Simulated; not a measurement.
# Tb3Ru9B6, PBE: a self-consistent calculation at fixed positions

Program: an electronic-structure code (development build), plane waves with its own PAW datasets. The cell is a slab in vacuum. It was generated, and needn't be a real material.

## Input

Lengths are in Å, energies in eV and positions fractional. Keys for the starting density, mixing and convergence are left out.

```yaml
crystal:
  lattice:
    - [2.924925, 0.0, 0.0]
    - [0.160166, -5.321865, 0.0]
    - [0.0, 0.0, 21.857238]
  atoms:
    - { symbol: Tb, position: [0.993152, 0.907192, 0.034874] }
    - { symbol: Tb, position: [0.980791, 0.421823, 0.243279] }
    - { symbol: Tb, position: [0.973263, 0.852222, 0.455096] }
    - { symbol: Ru, position: [0.447712, 0.669947, 0.143746] }
    - { symbol: Ru, position: [0.490592, 0.138024, 0.351409] }
    - { symbol: Ru, position: [0.405745, 0.628036, 0.559207] }
    - { symbol: Ru, position: [0.475542, 0.142364, 0.136333] }
    - { symbol: Ru, position: [0.486329, 0.646906, 0.348476] }
    - { symbol: Ru, position: [0.425606, 0.117529, 0.559111] }
    - { symbol: Ru, position: [0.504209, 0.419439, 0.033129] }
    - { symbol: Ru, position: [0.492356, 0.921573, 0.244499] }
    - { symbol: Ru, position: [0.478642, 0.396856, 0.45577] }
    - { symbol: B, position: [0.981673, 0.418873, 0.106969] }
    - { symbol: B, position: [0.950373, 0.902206, 0.311891] }
    - { symbol: B, position: [0.941339, 0.388345, 0.525284] }
    - { symbol: B, position: [0.967699, 0.907172, 0.171798] }
    - { symbol: B, position: [0.979114, 0.391202, 0.393421] }
    - { symbol: B, position: [0.979663, 0.879235, 0.597379] }
kpoints:
  mp_grid: { grid: [6, 4, 1], shift: [0.5, 0.5, 0.0] }
magnetization:
  spin_polarized: false
scf:
  occupations: { method: fermi_dirac }
  lower_state_search: "off"
hamiltonian:
  pseudopotentials: { kind: paw }
  xc: pbe
basis:
  ecutwfc: 420
```

## Result

- Free energy: -83660.4362 eV per cell, -4647.8020 eV per atom (its zero depends on the PAW datasets)
- Energy extrapolated to zero smearing: -83659.3047 eV per cell
- Valence electrons: 219
- k-points at the start of the run: 12
- Spin: not polarised

Electrons near each atom are the smooth valence density's integral over a sphere (radii in Å: Tb 1.40, Ru 1.40, B 1.15). The spheres may overlap, only waves up to 11 Å⁻¹ are summed, and the values aren't ionic charges.

| Atom | Electrons |
|---|---|
| Tb 1 | 17.10 |
| Tb 2 | 17.13 |
| Tb 3 | 17.19 |
| Ru 4 | 15.97 |
| Ru 5 | 15.73 |
| Ru 6 | 15.73 |
| Ru 7 | 15.83 |
| Ru 8 | 15.69 |
| Ru 9 | 15.56 |
| Ru 10 | 15.23 |
| Ru 11 | 15.87 |
| Ru 12 | 16.03 |
| B 13 | 3.29 |
| B 14 | 3.57 |
| B 15 | 3.48 |
| B 16 | 3.69 |
| B 17 | 3.48 |
| B 18 | 3.00 |

Long-wave Fourier components of the smooth valence density, as its integral over the cell times exp(-iG·r), in electrons:

| h k l | d, Å | Re | Im |
|---|---|---|---|
| 0 0 1 | 21.857 | -31.1 | -96.9 |
| 0 0 2 | 10.929 | 34.0 | -24.4 |
| 0 0 3 | 7.286 | -11.9 | -7.79 |
| 0 0 4 | 5.464 | 11.5 | -27.4 |
| 0 1 0 | 5.322 | 1.03 | 8.11 |
| 0 1 1 | 5.171 | 5.61 | -2.08 |
| 0 1 -1 | 5.171 | 0.68 | -2.18 |
| 0 1 2 | 4.785 | -0.37 | -1.54 |
| 0 1 -2 | 4.785 | -2.31 | 6.11 |
| 0 0 5 | 4.371 | 12.8 | -0.10 |
| 0 1 3 | 4.298 | 3.46 | -0.55 |
| 0 1 -3 | 4.298 | 2.14 | -1.63 |
| 0 1 4 | 3.812 | -6.54 | -2.80 |
| 0 1 -4 | 3.812 | -2.53 | 4.84 |

This state isn't known to be the ground state.
